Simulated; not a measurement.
# CuLu, r2SCAN: a self-consistent calculation at fixed positions

Program: an electronic-structure code (development build), plane waves with its own PAW datasets. The cell is a known structure type with other elements put in, then strained and with its atoms displaced. It was generated, and needn't be a real material.

## Input

Lengths are in Å, energies in eV and positions fractional. Keys for the starting density, mixing and convergence are left out.

```yaml
crystal:
  lattice:
    - [3.155754, 0.051286, 0.080509]
    - [0.051286, 3.289267, 0.025777]
    - [0.080509, 0.025777, 3.163472]
  atoms:
    - { symbol: Cu, position: [0.001809, 0.944528, 0.984399] }
    - { symbol: Lu, position: [0.429105, 0.409557, 0.484848] }
kpoints:
  mp_grid: { grid: [6, 6, 6], shift: [0.5, 0.5, 0.5] }
magnetization:
  spin_polarized: false
scf:
  occupations: { method: fermi_dirac }
  lower_state_search: "off"
hamiltonian:
  pseudopotentials: { kind: paw }
  xc: r2scan
basis:
  ecutwfc: 500
```

## Result

- Free energy: -21375.0573 eV per cell, -10687.5286 eV per atom (its zero depends on the PAW datasets)
- Energy extrapolated to zero smearing: -21375.0365 eV per cell
- Valence electrons: 44
- k-points at the start of the run: 108
- Spin: not polarised

Electrons near each atom are the smooth valence density's integral over a sphere (radii in Å: Cu 1.40, Lu 1.40). The spheres may overlap, only waves up to 11 Å⁻¹ are summed, and the values aren't ionic charges.

| Atom | Electrons |
|---|---|
| Cu 1 | 18.89 |
| Lu 2 | 23.18 |

Long-wave Fourier components of the smooth valence density, as the integral over the cell of the density times exp(-iG·r), in electrons:

| h k l | d, Å | Re | Im |
|---|---|---|---|
| 0 1 0 | 3.288 | -0.96 | -4.56 |
| 0 0 1 | 3.160 | -2.75 | -0.22 |
| 1 0 0 | 3.151 | -1.02 | -7.82 |
| 1 1 0 | 2.311 | 19.5 | 16.3 |
| 0 1 1 | 2.295 | 22.5 | 14.2 |
| 1 0 1 | 2.290 | 24.7 | 8.40 |
| 0 1 -1 | 2.262 | 24.5 | 9.47 |
| 1 -1 0 | 2.240 | 25.4 | -6.05 |
| 1 0 -1 | 2.177 | 24.8 | 3.34 |
| 1 1 1 | 1.909 | 4.46 | -6.20 |
| 1 -1 1 | 1.850 | -1.40 | -2.41 |
| 1 1 -1 | 1.825 | 3.19 | -6.61 |
| 1 -1 -1 | 1.806 | -1.74 | -2.13 |
| 0 2 0 | 1.644 | 11.4 | 15.0 |

This state isn't known to be the ground state.
